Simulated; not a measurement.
# Ni4Si8H4, PBE: a self-consistent calculation at fixed positions

Program: an electronic-structure code (development build), plane waves with its own PAW datasets. The cell is a known structure type with other elements put in, at an estimated volume. It was generated, and needn't be a real material.

## Input

Lengths are in Å, energies in eV and positions fractional. Keys for the starting density, mixing and convergence are left out.

```yaml
crystal:
  lattice:
    - [11.291524, 0.0, 0.0]
    - [0.0, 3.42368, 0.0]
    - [0.0, 0.0, 5.220349]
  atoms:
    - { symbol: Ni, position: [0.8526, 0.25, 0.0498] }
    - { symbol: Ni, position: [0.6474, 0.75, 0.5498] }
    - { symbol: Ni, position: [0.3526, 0.25, 0.4502] }
    - { symbol: Ni, position: [0.1474, 0.75, 0.9502] }
    - { symbol: Si, position: [0.2012, 0.25, 0.7018] }
    - { symbol: Si, position: [0.2988, 0.75, 0.2018] }
    - { symbol: Si, position: [0.7012, 0.25, 0.7982] }
    - { symbol: Si, position: [0.7988, 0.75, 0.2982] }
    - { symbol: Si, position: [0.0523, 0.25, 0.202] }
    - { symbol: Si, position: [0.4477, 0.75, 0.702] }
    - { symbol: Si, position: [0.5523, 0.25, 0.298] }
    - { symbol: Si, position: [0.9477, 0.75, 0.798] }
    - { symbol: H, position: [0.0821, 0.25, 0.4065] }
    - { symbol: H, position: [0.4179, 0.75, 0.9065] }
    - { symbol: H, position: [0.5821, 0.25, 0.0935] }
    - { symbol: H, position: [0.9179, 0.75, 0.5935] }
kpoints:
  mp_grid: { grid: [2, 5, 4], shift: [0.5, 0.5, 0.5] }
magnetization:
  spin_polarized: false
scf:
  occupations: { method: fermi_dirac, width: 0.028 }
  lower_state_search: "off"
hamiltonian:
  pseudopotentials: { kind: paw }
  xc: pbe
basis:
  ecutwfc: 420
```

## Result

- Free energy: -28497.4239 eV per cell, -1781.0890 eV per atom (its zero depends on the PAW datasets)
- Energy extrapolated to zero smearing: -28497.4144 eV per cell
- Valence electrons: 108
- k-points at the start of the run: 6
- Spin: not polarised

Electrons near each atom are the smooth valence density's integral over a sphere (radii in Å: Ni 1.38, Si 1.40, H 0.66). The spheres may overlap, only waves up to 11 Å⁻¹ are summed, and the values aren't ionic charges.

| Atom | Electrons |
|---|---|
| Ni 1 | 18.32 |
| Ni 2 | 18.32 |
| Ni 3 | 18.32 |
| Ni 4 | 18.32 |
| Si 5 | 3.48 |
| Si 6 | 3.48 |
| Si 7 | 3.48 |
| Si 8 | 3.48 |
| Si 9 | 3.84 |
| Si 10 | 3.84 |
| Si 11 | 3.84 |
| Si 12 | 3.84 |
| H 13 | 0.99 |
| H 14 | 0.99 |
| H 15 | 0.99 |
| H 16 | 0.99 |

Long-wave Fourier components of the smooth valence density, as its integral over the cell times exp(-iG·r), in electrons:

| h k l | d, Å | Re | Im |
|---|---|---|---|
| 2 0 0 | 5.646 | -16.9 | 0.00 |
| 1 0 1 | 4.738 | 35.9 | 0.00 |
| 1 0 -1 | 4.738 | 35.9 | 0.00 |
| 2 0 1 | 3.833 | 16.0 | 0.00 |
| 2 0 -1 | 3.833 | -16.0 | 0.00 |
| 3 0 1 | 3.053 | -47.3 | 0.00 |
| 3 0 -1 | 3.053 | -47.3 | 0.00 |
| 2 1 0 | 2.928 | 44.8 | 0.00 |
| 2 -1 0 | 2.928 | -44.8 | 0.00 |
| 0 1 1 | 2.863 | -18.2 | 0.00 |
| 0 1 -1 | 2.863 | 18.2 | 0.00 |
| 4 0 0 | 2.823 | -43.9 | 0.00 |
| 1 1 1 | 2.775 | 41.5 | 0.00 |
| 1 1 -1 | 2.775 | 41.5 | 0.00 |

This state isn't known to be the ground state.
